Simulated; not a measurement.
# O8B4NiOs, r2SCAN: a self-consistent calculation at fixed positions

Program: an electronic-structure code (development build), plane waves with its own PAW datasets. The cell is a crystal's, with a point defect. It was generated, and needn't be a real material.

## Input

Lengths are in Å, energies in eV and positions fractional. Keys for the starting density, mixing and convergence are left out.

```yaml
crystal:
  lattice:
    - [4.836327, 2.784875, 0.243992]
    - [4.777625, -2.6866, 0.115295]
    - [1.282487, -0.083198, -4.142697]
  atoms:
    - { symbol: O, position: [0.48936, 0.795136, 0.048905] }
    - { symbol: O, position: [0.2066, 0.476271, 0.494698] }
    - { symbol: O, position: [0.516338, 0.177967, 0.977074] }
    - { symbol: O, position: [0.805107, 0.48581, 0.504537] }
    - { symbol: B, position: [0.921707, 0.689387, 0.409781] }
    - { symbol: B, position: [0.314446, 0.069701, 0.119161] }
    - { symbol: B, position: [0.097716, 0.284163, 0.645729] }
    - { symbol: B, position: [0.725354, 0.908034, 0.873637] }
    - { symbol: Ni, position: [0.345546, 0.656972, 0.706883] }
    - { symbol: Os, position: [0.674261, 0.337999, 0.229054] }
    - { symbol: O, position: [0.976529, 0.740623, 0.033241] }
    - { symbol: O, position: [0.246417, 0.032054, 0.481112] }
    - { symbol: O, position: [0.036682, 0.230031, 0.986689] }
    - { symbol: O, position: [0.739811, 0.95421, 0.523733] }
kpoints:
  mp_grid: { grid: [4, 4, 4], shift: [0.5, 0.5, 0.5] }
magnetization:
  spin_polarized: false
scf:
  occupations: { method: fermi_dirac }
  lower_state_search: "off"
hamiltonian:
  pseudopotentials: { kind: paw }
  xc: r2scan
basis:
  ecutwfc: 500
```

## Result

- Free energy: -22419.5185 eV per cell, -1601.3942 eV per atom (its zero depends on the PAW datasets)
- Energy extrapolated to zero smearing: -22419.3793 eV per cell
- Valence electrons: 94
- k-points at the start of the run: 32
- Spin: not polarised

Electrons near each atom are the smooth valence density's integral over a sphere (radii in Å: O 0.95, B 1.15, Ni 1.38, Os 1.40). The spheres may overlap, only waves up to 11 Å⁻¹ are summed, and the values aren't ionic charges.

| Atom | Electrons |
|---|---|
| O 1 | 5.98 |
| O 2 | 6.04 |
| O 3 | 6.04 |
| O 4 | 5.99 |
| B 5 | 4.92 |
| B 6 | 5.12 |
| B 7 | 5.05 |
| B 8 | 4.79 |
| Ni 9 | 17.74 |
| Os 10 | 15.09 |
| O 11 | 5.95 |
| O 12 | 6.00 |
| O 13 | 6.07 |
| O 14 | 6.05 |

Long-wave Fourier components of the smooth valence density, as its integral over the cell times exp(-iG·r), in electrons:

| h k l | d, Å | Re | Im |
|---|---|---|---|
| 1 0 0 | 4.780 | -9.50 | -2.45 |
| 0 1 0 | 4.644 | -8.98 | 2.39 |
| 1 1 0 | 4.643 | 11.5 | -1.99 |
| 0 0 1 | 4.184 | -2.91 | 2.37 |
| 1 1 1 | 3.612 | -3.18 | 3.86 |
| 0 1 1 | 3.409 | -8.44 | -5.80 |
| 1 0 1 | 3.307 | 14.4 | 1.49 |
| 1 0 -1 | 3.011 | -19.6 | 6.77 |
| 0 1 -1 | 2.876 | 21.3 | -0.80 |
| 1 1 -1 | 2.770 | 1.10 | -4.05 |
| 1 -1 0 | 2.733 | -10.5 | 5.29 |
| 2 1 0 | 2.732 | -16.1 | -3.33 |
| 1 2 0 | 2.656 | -16.9 | 4.04 |
| 1 2 1 | 2.543 | -20.1 | -6.27 |

This state isn't known to be the ground state.
